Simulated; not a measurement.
# Tl2Se2Ge2, RPBE: a self-consistent calculation at fixed positions

Program: an electronic-structure code (development build), plane waves with its own PAW datasets. The cell is a known structure type with other elements put in, at an estimated volume. It was generated, and needn't be a real material.

## Input

Lengths are in Å, energies in eV and positions fractional. Keys for the starting density, mixing and convergence are left out.

```yaml
crystal:
  lattice:
    - [3.97869, 0.0, 0.0]
    - [0.0, 3.97869, 0.0]
    - [0.0, 0.0, 8.933874]
  atoms:
    - { symbol: Tl, position: [0.0, 0.5, 0.244] }
    - { symbol: Tl, position: [0.5, 0.0, 0.756] }
    - { symbol: Se, position: [0.0, 0.5, 0.623] }
    - { symbol: Se, position: [0.5, 0.0, 0.377] }
    - { symbol: Ge, position: [0.0, 0.0, 0.0] }
    - { symbol: Ge, position: [0.5, 0.5, 0.0] }
kpoints:
  mp_grid: { grid: [5, 5, 2], shift: [0.0, 0.0, 0.0] }
magnetization:
  spin_polarized: false
scf:
  occupations: { method: fermi_dirac }
  lower_state_search: "off"
hamiltonian:
  pseudopotentials: { kind: paw }
  xc: rpbe
basis:
  ecutwfc: 420
```

## Result

- Free energy: -42467.7321 eV per cell, -7077.9553 eV per atom (its zero depends on the PAW datasets)
- Energy extrapolated to zero smearing: -42467.6446 eV per cell
- Valence electrons: 86
- k-points at the start of the run: 12
- Spin: not polarised

Electrons near each atom are the smooth valence density's integral over a sphere (radii in Å: Tl 1.40, Se 1.40, Ge 1.40). The spheres may overlap, only waves up to 11 Å⁻¹ are summed, and the values aren't ionic charges.

| Atom | Electrons |
|---|---|
| Tl 1 | 11.21 |
| Tl 2 | 11.21 |
| Se 3 | 14.75 |
| Se 4 | 14.75 |
| Ge 5 | 12.68 |
| Ge 6 | 12.68 |

Long-wave Fourier components of the smooth valence density, as its integral over the cell times exp(-iG·r), in electrons:

| h k l | d, Å | Re | Im |
|---|---|---|---|
| 0 0 1 | 8.934 | 5.58 | 0.00 |
| 0 0 2 | 4.467 | 4.81 | 0.00 |
| 0 1 1 | 3.635 | 0.00 | -0.52 |
| 0 1 -1 | 3.635 | 0.00 | 0.52 |
| 1 0 1 | 3.635 | 0.00 | 0.52 |
| 1 0 -1 | 3.635 | 0.00 | -0.52 |
| 0 0 3 | 2.978 | 32.3 | 0.00 |
| 0 1 2 | 2.971 | 0.00 | 22.6 |
| 0 1 -2 | 2.971 | 0.00 | -22.6 |
| 1 0 2 | 2.971 | 0.00 | -22.6 |
| 1 0 -2 | 2.971 | 0.00 | 22.6 |
| 1 1 0 | 2.813 | -15.2 | 0.00 |
| 1 -1 0 | 2.813 | -15.2 | 0.00 |
| 1 1 1 | 2.683 | 31.8 | 0.00 |

This state isn't known to be the ground state.
